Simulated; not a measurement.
# Br4Se4, PBEsol: a self-consistent calculation at fixed positions

Program: an electronic-structure code (development build), plane waves with its own PAW datasets. The cell is a known structure type with other elements put in, at an estimated volume, with no exact symmetry. It was generated, and needn't be a real material.

## Input

Lengths are in Å, energies in eV and positions fractional. Keys for the starting density, mixing and convergence are left out.

```yaml
crystal:
  lattice:
    - [-13.87366035, -0.02913441, -0.16081123]
    - [0.02393209, -3.42649791, 2.66347905]
    - [0.03859256, 3.39618407, 2.62424595]
  atoms:
    - { symbol: Br, position: [0.848029, 0.944344, 0.047043] }
    - { symbol: Br, position: [0.169171, 0.057347, 0.93403] }
    - { symbol: Br, position: [0.668578, 0.400253, 0.59666] }
    - { symbol: Br, position: [0.338354, 0.578109, 0.474795] }
    - { symbol: Se, position: [0.959341, 0.200609, 0.41248] }
    - { symbol: Se, position: [0.046591, 0.404455, 0.183923] }
    - { symbol: Se, position: [0.543431, 0.674652, 0.923102] }
    - { symbol: Se, position: [0.451541, 0.875668, 0.662532] }
kpoints:
  mp_grid: { grid: [2, 4, 4], shift: [0.0, 0.0, 0.0] }
magnetization:
  spin_polarized: false
scf:
  occupations: { method: fermi_dirac }
  lower_state_search: "off"
hamiltonian:
  pseudopotentials: { kind: paw }
  xc: pbesol
basis:
  ecutwfc: 420
```

## Result

- Free energy: -32639.9220 eV per cell, -4079.9903 eV per atom (its zero depends on the PAW datasets)
- Energy extrapolated to zero smearing: -32639.9220 eV per cell
- Valence electrons: 92
- k-points at the start of the run: 20
- Spin: not polarised

Electrons near each atom are the smooth valence density's integral over a sphere (radii in Å: Br 1.40, Se 1.40). The spheres may overlap, only waves up to 11 Å⁻¹ are summed, and the values aren't ionic charges.

| Atom | Electrons |
|---|---|
| Br 1 | 6.12 |
| Br 2 | 6.06 |
| Br 3 | 6.03 |
| Br 4 | 6.39 |
| Se 5 | 15.69 |
| Se 6 | 15.62 |
| Se 7 | 15.34 |
| Se 8 | 15.73 |

Long-wave Fourier components of the smooth valence density, as its integral over the cell times exp(-iG·r), in electrons:

| h k l | d, Å | Re | Im |
|---|---|---|---|
| 1 0 0 | 13.871 | 0.43 | -1.24 |
| 2 0 0 | 6.935 | 38.6 | 0.52 |
| 3 0 0 | 4.624 | 0.99 | -0.92 |
| 0 1 0 | 4.202 | -2.56 | 0.40 |
| 0 0 1 | 4.155 | -0.71 | 0.79 |
| 1 -1 0 | 4.040 | -3.37 | 37.0 |
| 1 1 0 | 4.004 | 0.52 | -37.5 |
| 1 0 -1 | 4.004 | -1.77 | 35.0 |
| 1 0 1 | 3.958 | -2.15 | -32.4 |
| 2 -1 0 | 3.620 | 0.52 | 13.7 |
| 2 0 -1 | 3.598 | 0.59 | -14.0 |
| 2 1 0 | 3.569 | -5.84 | 15.7 |
| 2 0 1 | 3.532 | -2.08 | -19.2 |
| 4 0 0 | 3.468 | 12.1 | 1.17 |

This state isn't known to be the ground state.
